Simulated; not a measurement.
# Cd2H4Cs4, PBE: a self-consistent calculation at fixed positions

Program: an electronic-structure code (development build), plane waves with its own PAW datasets. The cell is disordered. It was generated, and needn't be a real material.

## Input

Lengths are in Å, energies in eV and positions fractional. Keys for the starting density, mixing and convergence are left out.

```yaml
crystal:
  lattice:
    - [7.328941, 0.160849, -0.180888]
    - [-0.11858, 6.031698, 0.496842]
    - [-0.587347, 1.029751, 6.254784]
  atoms:
    - { symbol: Cd, position: [0.621781, 0.181322, 0.862851] }
    - { symbol: Cd, position: [0.380992, 0.442601, 0.325266] }
    - { symbol: H, position: [0.255129, 0.298179, 0.70381] }
    - { symbol: H, position: [0.359821, 0.454719, 0.996425] }
    - { symbol: H, position: [0.240672, 0.699217, 0.381534] }
    - { symbol: Cs, position: [0.806118, 0.455615, 0.221541] }
    - { symbol: Cs, position: [0.171364, 0.07549, 0.089193] }
    - { symbol: Cs, position: [0.584339, 0.862668, 0.511027] }
    - { symbol: H, position: [0.051205, 0.094057, 0.461795] }
    - { symbol: Cs, position: [0.080192, 0.670602, 0.722926] }
kpoints:
  mp_grid: { grid: [3, 3, 3], shift: [0.0, 0.0, 0.5] }
magnetization:
  spin_polarized: false
scf:
  occupations: { method: fermi_dirac }
  lower_state_search: "off"
hamiltonian:
  pseudopotentials: { kind: paw }
  xc: pbe
basis:
  ecutwfc: 420
```

## Result

- Free energy: -39252.1825 eV per cell, -3925.2182 eV per atom (its zero depends on the PAW datasets)
- Energy extrapolated to zero smearing: -39252.1317 eV per cell
- Valence electrons: 80
- k-points at the start of the run: 14
- Spin: not polarised

Electrons near each atom are the smooth valence density's integral over a sphere (radii in Å: Cd 1.40, H 0.66, Cs 1.40). The spheres may overlap, only waves up to 11 Å⁻¹ are summed, and the values aren't ionic charges.

| Atom | Electrons |
|---|---|
| Cd 1 | 18.66 |
| Cd 2 | 18.75 |
| H 3 | 0.58 |
| H 4 | 0.59 |
| H 5 | 0.64 |
| Cs 6 | 6.72 |
| Cs 7 | 6.75 |
| Cs 8 | 6.71 |
| H 9 | 0.61 |
| Cs 10 | 6.73 |

Long-wave Fourier components of the smooth valence density, as its integral over the cell times exp(-iG·r), in electrons:

| h k l | d, Å | Re | Im |
|---|---|---|---|
| 1 0 0 | 7.283 | -20.6 | -2.38 |
| 0 0 1 | 6.132 | 1.44 | -5.29 |
| 0 1 0 | 5.869 | -9.19 | -17.7 |
| 1 0 -1 | 4.986 | 16.7 | 5.03 |
| 0 1 1 | 4.880 | 10.3 | 4.43 |
| 1 1 0 | 4.635 | 8.70 | 24.3 |
| 1 -1 0 | 4.507 | -2.34 | -3.42 |
| 1 0 1 | 4.443 | -11.3 | 10.4 |
| 1 -1 -1 | 4.189 | -18.6 | 12.9 |
| 1 1 1 | 3.931 | -6.62 | -3.41 |
| 0 1 -1 | 3.800 | 8.70 | -30.1 |
| 2 0 0 | 3.642 | -0.54 | -7.83 |
| 1 1 -1 | 3.502 | 11.9 | 4.59 |
| 2 0 -1 | 3.305 | -31.6 | -17.6 |

This state isn't known to be the ground state.
